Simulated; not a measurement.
# Rb2Cl6Pb, r2SCAN: a self-consistent calculation at fixed positions

Program: an electronic-structure code (development build), plane waves with its own PAW datasets. The cell is a crystal's, with a point defect. It was generated, and needn't be a real material. It carries a charge of -1 e.

## Input

Lengths are in Å, energies in eV and positions fractional. Keys for the starting density, mixing and convergence are left out.

```yaml
crystal:
  lattice:
    - [-0.018404, 5.25922, 5.167643]
    - [5.107072, 0.024652, 5.124586]
    - [5.154606, 5.263698, -0.022881]
  atoms:
    - { symbol: Rb, position: [0.238807, 0.217051, 0.263913] }
    - { symbol: Rb, position: [0.773258, 0.730131, 0.734025] }
    - { symbol: Cl, position: [0.748994, 0.256561, 0.245318] }
    - { symbol: Cl, position: [0.248905, 0.768343, 0.230384] }
    - { symbol: Pb, position: [0.25041, 0.750017, 0.751147] }
    - { symbol: Cl, position: [0.744268, 0.268105, 0.762482] }
    - { symbol: Cl, position: [0.222684, 0.248172, 0.768298] }
    - { symbol: Cl, position: [0.756637, 0.763909, 0.22559] }
    - { symbol: Cl, position: [0.994909, 0.975763, 0.009701] }
kpoints:
  mp_grid: { grid: [3, 3, 3], shift: [0.5, 0.5, 0.5] }
magnetization:
  spin_polarized: true
scf:
  occupations: { method: fermi_dirac }
hamiltonian:
  pseudopotentials: { kind: paw }
  xc: r2scan
total_charge: -1
basis:
  ecutwfc: 500
```

## Result

- Free energy: -24981.0572 eV per cell, -2775.6730 eV per atom (its zero depends on the PAW datasets)
- Energy extrapolated to zero smearing: -24981.0002 eV per cell
- Valence electrons: 75
- k-points at the start of the run: 14
- Spin: collinear
- Total spin moment of the cell: about 0.8 μB

Electrons near each atom are the smooth valence density's integral over a sphere (radii in Å: Rb 1.40, Cl 1.28, Pb 1.40). The spheres may overlap, only waves up to 11 Å⁻¹ are summed, and the values aren't ionic charges. The spin moments are the program's own, from other spheres that don't overlap.

| Atom | Electrons | Spin moment, μB |
|---|---|---|
| Rb 1 | 7.45 | -0.01 |
| Rb 2 | 7.45 | -0.01 |
| Cl 3 | 6.22 | 0.03 |
| Cl 4 | 6.19 | 0.14 |
| Pb 5 | 11.91 | -0.07 |
| Cl 6 | 6.18 | 0.10 |
| Cl 7 | 6.17 | 0.12 |
| Cl 8 | 6.19 | 0.22 |
| Cl 9 | 6.24 | 0.43 |

Long-wave Fourier components of the smooth valence density, as the integral over the cell of the density times exp(-iG·r), in electrons:

| h k l | d, Å | Re | Im |
|---|---|---|---|
| 0 0 1 | 6.012 | 7.46 | 5.08 |
| 1 0 0 | 6.005 | 8.26 | -5.12 |
| 1 1 1 | 5.976 | 6.26 | 5.77 |
| 0 1 0 | 5.939 | 6.53 | 6.13 |
| 1 0 1 | 5.249 | 8.95 | 0.83 |
| 1 1 0 | 5.157 | 9.31 | -2.27 |
| 0 1 1 | 5.140 | -1.37 | -2.82 |
| 2 1 1 | 3.686 | 10.1 | 1.01 |
| 1 1 2 | 3.683 | 1.05 | 2.86 |
| 0 1 -1 | 3.671 | 10.1 | 4.02 |
| 1 0 -1 | 3.664 | 1.23 | -0.45 |
| 1 -1 0 | 3.662 | 0.81 | -3.22 |
| 1 2 1 | 3.617 | 0.32 | 2.84 |
| 1 0 2 | 3.159 | 4.50 | 3.85 |

This state isn't known to be the ground state.
